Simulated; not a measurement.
# C4O4, r2SCANh: a self-consistent calculation at fixed positions

Program: an electronic-structure code (development build), plane waves with its own PAW datasets. The cell is strained, with displaced atoms. It was generated, and needn't be a real material.

## Input

Lengths are in Å, energies in eV and positions fractional. Keys for the starting density, mixing and convergence are left out.

```yaml
crystal:
  lattice:
    - [5.61782475, 0.08471125, -0.1227539]
    - [0.08471125, 6.01989758, -0.0191617]
    - [-0.1227539, -0.0191617, 5.6598815]
  atoms:
    - { symbol: C, position: [0.95939661, 0.95671662, 0.96302923] }
    - { symbol: C, position: [0.54322681, 0.04260501, 0.45883189] }
    - { symbol: C, position: [0.45687878, 0.54350562, 0.04438621] }
    - { symbol: C, position: [0.03695659, 0.45872697, 0.53765605] }
    - { symbol: O, position: [0.06880111, 0.06567504, 0.06606804] }
    - { symbol: O, position: [0.43636111, 0.93442417, 0.56831802] }
    - { symbol: O, position: [0.56518903, 0.43207934, 0.93195701] }
    - { symbol: O, position: [0.93348234, 0.56336607, 0.43489179] }
kpoints:
  mp_grid: { grid: [2, 2, 2], shift: [0, 0, 0] }
magnetization:
  spin_polarized: false
scf:
  occupations: { method: fermi_dirac }
hamiltonian:
  pseudopotentials: { kind: paw }
  xc: r2scanh
basis:
  ecutwfc: 500
```

## Result

The hybrid ran on the mesh above. Its free energy and density were then corrected to a 3×3×3 mesh, by adding the change that an r2SCAN run showed between the two meshes.

- Free energy: -3271.3851 eV per cell, -408.9231 eV per atom (its zero depends on the PAW datasets)
- Valence electrons: 40
- k-points at the start of the run: 8
- Spin: not polarised

Electrons near each atom are the smooth valence density's integral over a sphere (radii in Å: C 1.06, O 0.95). The spheres may overlap, only waves up to 11 Å⁻¹ are summed, and the values aren't ionic charges.

| Atom | Electrons |
|---|---|
| C 1 | 5.12 |
| C 2 | 4.85 |
| C 3 | 4.85 |
| C 4 | 5.45 |
| O 5 | 6.15 |
| O 6 | 6.06 |
| O 7 | 6.06 |
| O 8 | 6.27 |

Long-wave Fourier components of the smooth valence density, as its integral over the cell times exp(-iG·r), in electrons:

| h k l | d, Å | Re | Im |
|---|---|---|---|
| 0 1 0 | 6.018 | -0.01 | -0.10 |
| 0 0 1 | 5.656 | -0.03 | -0.02 |
| 1 0 0 | 5.612 | -0.02 | 0.04 |
| 1 1 0 | 4.165 | -0.15 | -4.52 |
| 0 1 -1 | 4.133 | 0.20 | -4.34 |
| 0 1 1 | 4.110 | 0.23 | -4.28 |
| 1 0 -1 | 4.073 | 0.04 | 4.34 |
| 1 -1 0 | 4.046 | -0.15 | -4.50 |
| 1 0 1 | 3.900 | -0.11 | -4.88 |
| 1 1 -1 | 3.413 | 23.0 | -0.70 |
| 1 -1 -1 | 3.334 | 22.6 | 0.82 |
| 1 1 1 | 3.297 | 22.5 | 0.90 |
| 1 -1 1 | 3.249 | 22.4 | -1.13 |
| 0 2 0 | 3.009 | 19.0 | 0.16 |

This state isn't known to be the ground state.
